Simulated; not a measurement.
# Ti2SrSb2, r2SCAN with spin-orbit coupling: a self-consistent calculation at fixed positions

Program: an electronic-structure code (development build), plane waves with its own PAW datasets. The cell is a known structure type with other elements put in, at an estimated volume. It was generated, and needn't be a real material.

## Input

Lengths are in Å, energies in eV and positions fractional. Keys for the starting density, mixing and convergence are left out.

```yaml
crystal:
  lattice:
    - [2.235799, 3.872512, 0.0]
    - [-2.235799, 3.872512, 0.0]
    - [0.0, 0.0, 7.667298]
  atoms:
    - { symbol: Ti, position: [0.3333, 0.3334, 0.6311], spin: 1, spin_axis: [0.0, 0.0, 1.0] }
    - { symbol: Ti, position: [0.6667, 0.6666, 0.3689], spin: 1, spin_axis: [0.0, 0.0, 1.0] }
    - { symbol: Sr, position: [0.0, 0.0, 0.0] }
    - { symbol: Sb, position: [0.3333, 0.3334, 0.2688] }
    - { symbol: Sb, position: [0.6667, 0.6666, 0.7312] }
kpoints:
  mp_grid: { grid: [5, 5, 3], shift: [0.0, 0.0, 0.0] }
magnetization:
  noncollinear: true
  spin_orbit: true
scf:
  occupations: { method: fermi_dirac, width: 0.0286 }
hamiltonian:
  pseudopotentials: { kind: paw_fr }
  xc: r2scan
basis:
  ecutwfc: 500
```

## Result

- Free energy: -21537.5275 eV per cell, -4307.5055 eV per atom (its zero depends on the PAW datasets)
- Energy extrapolated to zero smearing: -21537.5218 eV per cell
- Valence electrons: 64
- k-points at the start of the run: 24
- Spin: spinor wavefunctions
- Total spin moment of the cell: about (0.0, 0.0, 3.0) μB

Electrons near each atom are the smooth valence density's integral over a sphere (radii in Å: Ti 1.40, Sr 1.40, Sb 1.40). The spheres may overlap, only waves up to 11 Å⁻¹ are summed, and the values aren't ionic charges. The spin moments are the program's own, under a smooth weight round each atom that overlaps its neighbours', so an atom can show some of a neighbour's spin and they needn't add up to the total.

| Atom | Electrons | Spin moment (x, y, z), μB |
|---|---|---|
| Ti 1 | 10.81 | 0.00, 0.00, 1.03 |
| Ti 2 | 10.81 | 0.00, 0.00, 1.03 |
| Sr 3 | 8.05 | 0.00, 0.00, 0.03 |
| Sb 4 | 13.46 | 0.00, 0.00, -0.03 |
| Sb 5 | 13.46 | 0.00, 0.00, -0.03 |

Long-wave Fourier components of the smooth valence density, as its integral over the cell times exp(-iG·r), in electrons:

| h k l | d, Å | Re | Im |
|---|---|---|---|
| 0 0 1 | 7.667 | -9.52 | 0.00 |
| 0 1 0 | 3.873 | -13.4 | 0.00 |
| 1 1 0 | 3.873 | -13.4 | 0.00 |
| 1 0 0 | 3.873 | -13.4 | 0.00 |
| 0 0 2 | 3.834 | -16.2 | 0.00 |
| 0 1 1 | 3.457 | 5.07 | 0.00 |
| 0 1 -1 | 3.457 | 18.9 | 0.00 |
| 1 1 1 | 3.457 | 18.9 | 0.00 |
| 1 1 -1 | 3.457 | 5.06 | 0.00 |
| 1 0 1 | 3.457 | 5.06 | 0.00 |
| 1 0 -1 | 3.457 | 18.9 | 0.00 |
| 0 1 2 | 2.724 | 4.39 | 0.00 |
| 0 1 -2 | 2.724 | 20.8 | 0.00 |
| 1 1 2 | 2.724 | 20.8 | 0.00 |

This state isn't known to be the ground state.
